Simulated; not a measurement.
# Nb, BLYP: a self-consistent calculation at fixed positions

Program: an electronic-structure code (development build), plane waves with its own PAW datasets. The system is an isolated atom, molecule or cluster in a periodic box.

## Input

Lengths are in Å, energies in eV and positions fractional. Keys for the starting density, mixing and convergence are left out.

```yaml
crystal:
  lattice:
    - [7.707925, 0.0, 0.0]
    - [0.0, 7.707925, 0.0]
    - [0.0, 0.0, 7.707925]
  atoms:
    - { symbol: Nb, position: [0.5, 0.5, 0.5], spin: 5.0 }
kpoints:
  mp_grid: { grid: [1, 1, 1], shift: [0.0, 0.0, 0.0] }
magnetization:
  spin_polarized: true
scf:
  occupations: { method: fermi_dirac, width: 0.0926 }
hamiltonian:
  pseudopotentials: { kind: paw }
  xc: blyp
basis:
  ecutwfc: 420
```

## Result

- Free energy: -4559.0840 eV per cell, -4559.0840 eV per atom (its zero depends on the PAW datasets)
- Energy extrapolated to zero smearing: -4558.9750 eV per cell
- Valence electrons: 13
- k-points at the start of the run: 1 (the crystal's symmetry wasn't imposed)
- Spin: collinear
- Total spin moment of the cell: about 5.0 μB

Electrons near each atom are the smooth valence density's integral over a sphere (radii in Å: Nb 1.40). The spheres may overlap, only waves up to 11 Å⁻¹ are summed, and the values aren't ionic charges. The spin moments are the program's own, from other spheres that don't overlap.

| Atom | Electrons | Spin moment, μB |
|---|---|---|
| Nb 1 | 11.06 | 4.89 |

Long-wave Fourier components of the smooth valence density, as its integral over the cell times exp(-iG·r), in electrons:

| h k l | d, Å | Re | Im |
|---|---|---|---|
| 0 0 1 | 7.708 | -11.5 | 0.00 |
| 0 1 0 | 7.708 | -11.5 | 0.00 |
| 1 0 0 | 7.708 | -11.5 | 0.00 |
| 0 1 1 | 5.450 | 10.3 | 0.00 |
| 0 1 -1 | 5.450 | 10.3 | 0.00 |
| 1 0 1 | 5.450 | 10.3 | 0.00 |
| 1 0 -1 | 5.450 | 10.3 | 0.00 |
| 1 1 0 | 5.450 | 10.3 | 0.00 |
| 1 -1 0 | 5.450 | 10.3 | 0.00 |
| 1 1 1 | 4.450 | -9.35 | 0.00 |
| 1 1 -1 | 4.450 | -9.35 | 0.00 |
| 1 -1 1 | 4.450 | -9.35 | 0.00 |
| 1 -1 -1 | 4.450 | -9.36 | 0.00 |
| 0 0 2 | 3.854 | 8.58 | 0.00 |

This state isn't known to be the ground state.
